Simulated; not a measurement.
# EuGe2Zn2, PBE: a self-consistent calculation at fixed positions

Program: an electronic-structure code (development build), plane waves with its own PAW datasets. The cell is a known structure type with other elements put in, then strained and with its atoms displaced. It was generated, and needn't be a real material.

## Input

Lengths are in Å, energies in eV and positions fractional. Keys for the starting density, mixing and convergence are left out.

```yaml
crystal:
  lattice:
    - [2.130232, 3.577089, 0.014967]
    - [-2.043387, 3.526949, -0.00496]
    - [0.034615, 0.010036, 7.122347]
  atoms:
    - { symbol: Eu, position: [0.99491, 0.007797, 0.993585] }
    - { symbol: Ge, position: [0.331285, 0.302483, 0.27651] }
    - { symbol: Ge, position: [0.706185, 0.633571, 0.722621] }
    - { symbol: Zn, position: [0.362112, 0.296364, 0.642552] }
    - { symbol: Zn, position: [0.679069, 0.6417, 0.366807] }
kpoints:
  mp_grid: { grid: [5, 5, 3], shift: [0.0, 0.5, 0.0] }
magnetization:
  spin_polarized: true
scf:
  occupations: { method: fermi_dirac }
hamiltonian:
  pseudopotentials: { kind: paw }
  xc: pbe
basis:
  ecutwfc: 420
```

## Result

- Free energy: -23995.8046 eV per cell, -4799.1609 eV per atom (its zero depends on the PAW datasets)
- Energy extrapolated to zero smearing: -23995.7253 eV per cell
- Valence electrons: 69
- k-points at the start of the run: 38
- Spin: collinear
- Total spin moment of the cell: about 6.8 μB

Electrons near each atom are the smooth valence density's integral over a sphere (radii in Å: Eu 1.40, Ge 1.40, Zn 1.40). The spheres may overlap, only waves up to 11 Å⁻¹ are summed, and the values aren't ionic charges. The spin moments are the program's own, from other spheres that don't overlap.

| Atom | Electrons | Spin moment, μB |
|---|---|---|
| Eu 1 | 14.79 | 6.60 |
| Ge 2 | 13.06 | -0.01 |
| Ge 3 | 13.12 | -0.01 |
| Zn 4 | 11.43 | -0.01 |
| Zn 5 | 11.41 | -0.01 |

Long-wave Fourier components of the smooth valence density, as its integral over the cell times exp(-iG·r), in electrons:

| h k l | d, Å | Re | Im |
|---|---|---|---|
| 0 0 1 | 7.122 | -3.78 | 1.02 |
| 1 0 0 | 3.636 | -6.90 | 2.64 |
| 0 0 2 | 3.561 | -12.0 | 0.96 |
| 0 1 0 | 3.560 | -7.86 | -4.35 |
| 1 1 0 | 3.551 | -10.6 | -1.85 |
| 1 0 1 | 3.251 | 10.4 | -0.04 |
| 1 0 -1 | 3.226 | 24.8 | -1.94 |
| 0 1 -1 | 3.193 | 22.2 | 1.34 |
| 1 1 1 | 3.181 | 21.7 | 1.54 |
| 0 1 1 | 3.176 | 11.8 | -0.42 |
| 1 1 -1 | 3.175 | 13.4 | -0.07 |
| 1 0 2 | 2.557 | 8.71 | 1.73 |
| 1 0 -2 | 2.532 | 23.1 | -1.54 |
| 0 1 -2 | 2.526 | 25.3 | 3.22 |

This state isn't known to be the ground state.
